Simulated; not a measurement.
# Ni3Pr, a composed functional: a self-consistent calculation at fixed positions

Program: an electronic-structure code (development build), plane waves with its own PAW datasets. The cell is a known structure type with other elements put in, at an estimated volume. It was generated, and needn't be a real material.

## Input

Lengths are in Å, energies in eV and positions fractional. Keys for the starting density, mixing and convergence are left out.

```yaml
crystal:
  lattice:
    - [3.91945294, 0.0, 0.0]
    - [0.0, 3.91945294, 0.0]
    - [0.0, 0.0, 3.91945294]
  atoms:
    - { symbol: Ni, position: [0.0, 0.5, 0.5] }
    - { symbol: Ni, position: [0.5, 0.0, 0.5] }
    - { symbol: Ni, position: [0.5, 0.5, 0.0] }
    - { symbol: Pr, position: [0.0, 0.0, 0.0] }
kpoints:
  mp_grid: { grid: [5, 5, 5], shift: [0.5, 0.5, 0.5] }
magnetization:
  spin_polarized: false
scf:
  occupations: { method: gaussian, width: 0.2886 }
  lower_state_search: "off"
hamiltonian:
  pseudopotentials: { kind: paw }
  xc:
    exchange: { pbe: { weight: 1.0, kappa: 0.532, mu: 0.1547 } }
    correlation: pbe
basis:
  ecutwfc: 420
```

## Result

- Free energy: -24292.6932 eV per cell, -6073.1733 eV per atom (its zero depends on the PAW datasets)
- Energy extrapolated to zero smearing: -24292.4883 eV per cell
- Valence electrons: 67
- k-points at the start of the run: 10
- Spin: not polarised

Electrons near each atom are the smooth valence density's integral over a sphere (radii in Å: Ni 1.38, Pr 1.40). The spheres may overlap, only waves up to 11 Å⁻¹ are summed, and the values aren't ionic charges.

| Atom | Electrons |
|---|---|
| Ni 1 | 17.57 |
| Ni 2 | 17.57 |
| Ni 3 | 17.57 |
| Pr 4 | 10.69 |

Long-wave Fourier components of the smooth valence density, as its integral over the cell times exp(-iG·r), in electrons:

| h k l | d, Å | Re | Im |
|---|---|---|---|
| 0 0 1 | 3.920 | -7.46 | 0.00 |
| 0 1 0 | 3.920 | -7.46 | 0.00 |
| 1 0 0 | 3.920 | -7.46 | 0.00 |
| 0 1 1 | 2.772 | -8.13 | 0.00 |
| 0 1 -1 | 2.772 | -8.13 | 0.00 |
| 1 0 1 | 2.772 | -8.13 | 0.00 |
| 1 0 -1 | 2.772 | -8.13 | 0.00 |
| 1 1 0 | 2.772 | -8.13 | 0.00 |
| 1 -1 0 | 2.772 | -8.13 | 0.00 |
| 1 1 1 | 2.263 | 37.7 | 0.00 |
| 1 1 -1 | 2.263 | 37.7 | 0.00 |
| 1 -1 1 | 2.263 | 37.7 | 0.00 |
| 1 -1 -1 | 2.263 | 37.7 | 0.00 |
| 0 0 2 | 1.960 | 33.0 | 0.00 |

This state isn't known to be the ground state.
